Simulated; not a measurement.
# La2Co2As2O2, r2SCAN: a self-consistent calculation at fixed positions

Program: an electronic-structure code (development build), plane waves with its own PAW datasets. The cell is a known structure type with other elements put in, at an estimated volume. It was generated, and needn't be a real material.

## Input

Lengths are in Å, energies in eV and positions fractional. Keys for the starting density, mixing and convergence are left out.

```yaml
crystal:
  lattice:
    - [4.008467, 0.0, 0.0]
    - [0.0, 4.008467, 0.0]
    - [0.0, 0.0, 8.682713]
  atoms:
    - { symbol: La, position: [0.25, 0.25, 0.14154] }
    - { symbol: La, position: [0.75, 0.75, 0.85846] }
    - { symbol: Co, position: [0.75, 0.25, 0.5] }
    - { symbol: Co, position: [0.25, 0.75, 0.5] }
    - { symbol: As, position: [0.25, 0.25, 0.6512] }
    - { symbol: As, position: [0.75, 0.75, 0.3488] }
    - { symbol: O, position: [0.75, 0.25, 0.0] }
    - { symbol: O, position: [0.25, 0.75, 0.0] }
kpoints:
  mp_grid: { grid: [5, 5, 2], shift: [0.0, 0.0, 0.5] }
magnetization:
  spin_polarized: false
scf:
  occupations: { method: fermi_dirac, width: 0.0416 }
  lower_state_search: "off"
hamiltonian:
  pseudopotentials: { kind: paw }
  xc: r2scan
basis:
  ecutwfc: 500
```

## Result

- Free energy: -33668.9747 eV per cell, -4208.6218 eV per atom (its zero depends on the PAW datasets)
- Energy extrapolated to zero smearing: -33668.9620 eV per cell
- Valence electrons: 98
- k-points at the start of the run: 6
- Spin: not polarised

Electrons near each atom are the smooth valence density's integral over a sphere (radii in Å: La 1.40, Co 1.39, As 1.40, O 0.95). The spheres may overlap, only waves up to 11 Å⁻¹ are summed, and the values aren't ionic charges.

| Atom | Electrons |
|---|---|
| La 1 | 8.31 |
| La 2 | 8.31 |
| Co 3 | 16.70 |
| Co 4 | 16.70 |
| As 5 | 14.29 |
| As 6 | 14.29 |
| O 7 | 5.77 |
| O 8 | 5.77 |

Long-wave Fourier components of the smooth valence density, as its integral over the cell times exp(-iG·r), in electrons:

| h k l | d, Å | Re | Im |
|---|---|---|---|
| 0 0 1 | 8.683 | -25.5 | 0.00 |
| 0 0 2 | 4.341 | 29.3 | 0.00 |
| 0 1 1 | 3.639 | 10.1 | 0.00 |
| 0 1 -1 | 3.639 | -10.1 | 0.00 |
| 1 0 1 | 3.639 | 10.1 | 0.00 |
| 1 0 -1 | 3.639 | -10.1 | 0.00 |
| 0 1 2 | 2.945 | -26.4 | 0.00 |
| 0 1 -2 | 2.945 | 26.4 | 0.00 |
| 1 0 2 | 2.945 | -26.4 | 0.00 |
| 1 0 -2 | 2.945 | 26.4 | 0.00 |
| 0 0 3 | 2.894 | -3.59 | 0.00 |
| 1 1 0 | 2.834 | 6.66 | 0.00 |
| 1 -1 0 | 2.834 | -6.66 | 0.00 |
| 1 1 1 | 2.695 | -8.62 | 0.00 |

This state isn't known to be the ground state.
